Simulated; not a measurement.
# AlP, r2SCAN: a self-consistent calculation at fixed positions

Program: an electronic-structure code (development build), plane waves with its own PAW datasets. The cell is a known structure type with other elements put in, at an estimated volume, with no exact symmetry. It was generated, and needn't be a real material.

## Input

Lengths are in Å, energies in eV and positions fractional. Keys for the starting density, mixing and convergence are left out.

```yaml
crystal:
  lattice:
    - [-0.00602766, 2.73986615, 2.72987479]
    - [2.73564458, -0.00104356, 2.72489069]
    - [2.73452648, 2.73376295, 7.454e-05]
  atoms:
    - { symbol: Al, position: [0.004025, 0.999388, 0.001981] }
    - { symbol: P, position: [0.288037, 0.221625, 0.238534] }
kpoints:
  mp_grid: { grid: [6, 6, 6], shift: [0.0, 0.5, 0.0] }
magnetization:
  spin_polarized: false
scf:
  occupations: { method: fermi_dirac }
  lower_state_search: "off"
hamiltonian:
  pseudopotentials: { kind: paw }
  xc: r2scan
basis:
  ecutwfc: 500
```

## Result

- Free energy: -1300.9824 eV per cell, -650.4912 eV per atom (its zero depends on the PAW datasets)
- Energy extrapolated to zero smearing: -1300.9824 eV per cell
- Valence electrons: 8
- k-points at the start of the run: 108
- Spin: not polarised

Electrons near each atom are the smooth valence density's integral over a sphere (radii in Å: Al 1.40, P 1.39). The spheres may overlap, only waves up to 11 Å⁻¹ are summed, and the values aren't ionic charges.

| Atom | Electrons |
|---|---|
| Al 1 | 2.31 |
| P 2 | 4.80 |

Long-wave Fourier components of the smooth valence density, as the integral over the cell of the density times exp(-iG·r), in electrons:

| h k l | d, Å | Re | Im |
|---|---|---|---|
| 1 0 0 | 3.164 | 0.08 | -2.08 |
| 0 1 0 | 3.156 | 0.95 | -2.04 |
| 1 1 1 | 3.155 | 0.55 | 2.08 |
| 0 0 1 | 3.154 | 0.73 | -2.09 |
| 0 1 1 | 2.738 | -1.12 | -0.37 |
| 1 0 1 | 2.737 | -1.14 | 0.23 |
| 1 1 0 | 2.727 | -1.15 | 0.08 |
| 1 -1 0 | 1.938 | 0.05 | -0.07 |
| 1 0 -1 | 1.934 | 0.04 | -0.05 |
| 2 1 1 | 1.934 | 0.02 | -0.03 |
| 1 1 2 | 1.933 | 0.07 | 0.02 |
| 1 2 1 | 1.931 | 0.08 | 0.04 |
| 0 1 -1 | 1.930 | 0.10 | 0.02 |
| 1 -1 -1 | 1.653 | -0.26 | -0.13 |

This state isn't known to be the ground state.
